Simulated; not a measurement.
# Cu5F5, PBE: a self-consistent calculation at fixed positions

Program: an electronic-structure code (development build), plane waves with its own PAW datasets. The cell is a slab in vacuum. It was generated, and needn't be a real material.

## Input

Lengths are in Å, energies in eV and positions fractional. Keys for the starting density, mixing and convergence are left out.

```yaml
crystal:
  lattice:
    - [3.029975, 0.0, 0.0]
    - [1.529237, 2.636588, 0.0]
    - [0.0, 0.0, 21.159334]
  atoms:
    - { symbol: Cu, position: [0.164374, 0.122002, 0.045239] }
    - { symbol: Cu, position: [0.465509, 0.458342, 0.16473] }
    - { symbol: Cu, position: [0.843082, 0.783327, 0.282072] }
    - { symbol: Cu, position: [0.175156, 0.10867, 0.39124] }
    - { symbol: Cu, position: [0.420322, 0.515847, 0.511799] }
    - { symbol: F, position: [0.447872, 0.464876, 0.063699] }
    - { symbol: F, position: [0.767362, 0.771407, 0.191975] }
    - { symbol: F, position: [0.098641, 0.189832, 0.305759] }
    - { symbol: F, position: [0.47335, 0.460071, 0.4283] }
    - { symbol: F, position: [0.771032, 0.845612, 0.541776] }
kpoints:
  mp_grid: { grid: [7, 7, 1], shift: [0.5, 0.0, 0.0] }
magnetization:
  spin_polarized: false
scf:
  occupations: { method: fermi_dirac }
  lower_state_search: "off"
hamiltonian:
  pseudopotentials: { kind: paw }
  xc: pbe
basis:
  ecutwfc: 420
```

## Result

- Free energy: -37155.4086 eV per cell, -3715.5409 eV per atom (its zero depends on the PAW datasets)
- Energy extrapolated to zero smearing: -37155.3436 eV per cell
- Valence electrons: 130
- k-points at the start of the run: 25
- Spin: not polarised

Electrons near each atom are the smooth valence density's integral over a sphere (radii in Å: Cu 1.40, F 0.96). The spheres may overlap, only waves up to 11 Å⁻¹ are summed, and the values aren't ionic charges.

| Atom | Electrons |
|---|---|
| Cu 1 | 19.82 |
| Cu 2 | 19.60 |
| Cu 3 | 20.13 |
| Cu 4 | 19.45 |
| Cu 5 | 19.80 |
| F 6 | 6.92 |
| F 7 | 6.89 |
| F 8 | 6.99 |
| F 9 | 6.87 |
| F 10 | 6.80 |

Long-wave Fourier components of the smooth valence density, as its integral over the cell times exp(-iG·r), in electrons:

| h k l | d, Å | Re | Im |
|---|---|---|---|
| 0 0 1 | 21.159 | -16.0 | -67.5 |
| 0 0 2 | 10.580 | 16.4 | -6.72 |
| 0 0 3 | 7.053 | -9.03 | -13.0 |
| 0 0 4 | 5.290 | 13.8 | -17.5 |
| 0 0 5 | 4.232 | -3.92 | -1.60 |
| 0 0 6 | 3.527 | 9.75 | -26.1 |
| 0 0 7 | 3.023 | 5.27 | -6.34 |
| 0 0 8 | 2.645 | -15.9 | -61.2 |
| 0 1 0 | 2.637 | -7.84 | -4.73 |
| 1 1 0 | 2.633 | 8.19 | -0.96 |
| 1 0 0 | 2.621 | -8.99 | -17.4 |
| 0 1 1 | 2.616 | 4.32 | -8.32 |
| 0 1 -1 | 2.616 | 4.04 | -9.32 |
| 1 1 1 | 2.613 | -3.02 | -3.53 |

This state isn't known to be the ground state.
